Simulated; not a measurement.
# CH4, PBEsol: a self-consistent calculation at fixed positions

Program: an electronic-structure code (development build), plane waves with its own PAW datasets. The system is an isolated atom, molecule or cluster in a periodic box.

## Input

Lengths are in Å, energies in eV and positions fractional. Keys for the starting density, mixing and convergence are left out.

```yaml
crystal:
  lattice:
    - [9.636679, 0.0, 0.0]
    - [0.0, 9.474676, 0.0]
    - [0.0, 0.0, 9.592144]
  atoms:
    - { symbol: C, position: [0.503462445, 0.502522987, 0.502340232] }
    - { symbol: H, position: [0.412814707, 0.419873199, 0.534338233] }
    - { symbol: H, position: [0.492185564, 0.580126801, 0.58526867] }
    - { symbol: H, position: [0.455781649, 0.55825669, 0.41473133] }
    - { symbol: H, position: [0.587185293, 0.463028992, 0.482768716] }
kpoints:
  mp_grid: { grid: [1, 1, 1], shift: [0.0, 0.0, 0.0] }
magnetization:
  spin_polarized: false
scf:
  occupations: { method: fermi_dirac, width: 0.018 }
  lower_state_search: "off"
hamiltonian:
  pseudopotentials: { kind: paw }
  xc: pbesol
basis:
  ecutwfc: 420
```

## Result

- Free energy: -309.2841 eV per cell, -61.8568 eV per atom (its zero depends on the PAW datasets)
- Energy extrapolated to zero smearing: -309.2841 eV per cell
- Valence electrons: 8
- k-points at the start of the run: 1
- Spin: not polarised

Electrons near each atom are the smooth valence density's integral over a sphere (radii in Å: C 1.06, H 0.66). The spheres may overlap, only waves up to 11 Å⁻¹ are summed, and the values aren't ionic charges.

| Atom | Electrons |
|---|---|
| C 1 | 4.68 |
| H 2 | 0.73 |
| H 3 | 0.86 |
| H 4 | 0.86 |
| H 5 | 1.13 |

Long-wave Fourier components of the smooth valence density, as its integral over the cell times exp(-iG·r), in electrons:

| h k l | d, Å | Re | Im |
|---|---|---|---|
| 1 0 0 | 9.637 | -7.33 | -0.21 |
| 0 0 1 | 9.592 | -7.33 | 0.16 |
| 0 1 0 | 9.475 | -7.30 | 0.17 |
| 1 0 1 | 6.798 | 6.75 | 0.01 |
| 1 0 -1 | 6.798 | 6.69 | 0.31 |
| 1 1 0 | 6.756 | 6.67 | -0.09 |
| 1 -1 0 | 6.756 | 6.73 | 0.38 |
| 0 1 1 | 6.741 | 6.72 | -0.19 |
| 0 1 -1 | 6.741 | 6.69 | 0.02 |
| 1 1 1 | 5.524 | -6.15 | 0.07 |
| 1 1 -1 | 5.524 | -6.10 | 0.02 |
| 1 -1 1 | 5.524 | -6.21 | -0.06 |
| 1 -1 -1 | 5.524 | -6.16 | -0.43 |
| 2 0 0 | 4.818 | 5.66 | 0.35 |

This state isn't known to be the ground state.
